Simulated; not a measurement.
# Ru4B6, a composed functional: a self-consistent calculation at fixed positions

Program: an electronic-structure code (development build), plane waves with its own PAW datasets. The cell is strained, with displaced atoms. It was generated, and needn't be a real material.

## Input

Lengths are in Å, energies in eV and positions fractional. Keys for the starting density, mixing and convergence are left out.

```yaml
crystal:
  lattice:
    - [1.421599, 2.459116, -0.008641]
    - [-1.432898, 2.46564, -0.002136]
    - [-0.028692, -0.027442, 12.534963]
  atoms:
    - { symbol: Ru, position: [0.303469, 0.345164, 0.14648] }
    - { symbol: Ru, position: [0.6379, 0.661409, 0.636721] }
    - { symbol: Ru, position: [0.345762, 0.296793, 0.355385] }
    - { symbol: Ru, position: [0.608853, 0.722564, 0.865795] }
    - { symbol: B, position: [0.381199, 0.275589, 0.973901] }
    - { symbol: B, position: [0.722171, 0.578435, 0.467757] }
    - { symbol: B, position: [0.297445, 0.302903, 0.530901] }
    - { symbol: B, position: [0.656596, 0.633829, 0.034699] }
    - { symbol: B, position: [0.347818, 0.349775, 0.76588] }
    - { symbol: B, position: [0.674729, 0.607192, 0.256884] }
kpoints:
  mp_grid: { grid: [7, 7, 2], shift: [0.0, 0.0, 0.5] }
magnetization:
  spin_polarized: false
scf:
  occupations: { method: fermi_dirac }
  lower_state_search: "off"
hamiltonian:
  pseudopotentials: { kind: paw }
  xc:
    exchange: { pbe: { weight: 1.0, kappa: 1.119, mu: 0.2067 } }
    correlation: pbe
basis:
  ecutwfc: 420
```

## Result

- Free energy: -24430.1384 eV per cell, -2443.0138 eV per atom (its zero depends on the PAW datasets)
- Energy extrapolated to zero smearing: -24430.0838 eV per cell
- Valence electrons: 82
- k-points at the start of the run: 49
- Spin: not polarised

Electrons near each atom are the smooth valence density's integral over a sphere (radii in Å: Ru 1.40, B 1.15). The spheres may overlap, only waves up to 11 Å⁻¹ are summed, and the values aren't ionic charges.

| Atom | Electrons |
|---|---|
| Ru 1 | 15.97 |
| Ru 2 | 15.80 |
| Ru 3 | 16.12 |
| Ru 4 | 16.19 |
| B 5 | 3.65 |
| B 6 | 3.55 |
| B 7 | 3.61 |
| B 8 | 3.55 |
| B 9 | 3.29 |
| B 10 | 3.58 |

Long-wave Fourier components of the smooth valence density, as its integral over the cell times exp(-iG·r), in electrons:

| h k l | d, Å | Re | Im |
|---|---|---|---|
| 0 0 1 | 12.535 | 0.20 | -1.44 |
| 0 0 2 | 6.267 | -6.58 | 0.63 |
| 0 0 3 | 4.178 | -0.15 | 3.85 |
| 0 0 4 | 3.134 | -29.8 | -0.09 |
| 0 0 5 | 2.507 | 0.23 | 1.20 |
| 0 1 0 | 2.474 | -15.5 | -0.49 |
| 1 0 0 | 2.465 | -20.8 | -2.67 |
| 1 1 0 | 2.462 | -18.0 | -2.40 |
| 0 1 1 | 2.429 | -18.6 | 3.18 |
| 0 1 -1 | 2.427 | 20.4 | -0.03 |
| 1 0 -1 | 2.421 | 16.1 | 1.82 |
| 1 1 -1 | 2.418 | -18.1 | -1.88 |
| 1 0 1 | 2.416 | -16.9 | -3.96 |
| 1 1 1 | 2.414 | 17.1 | 3.30 |

This state isn't known to be the ground state.
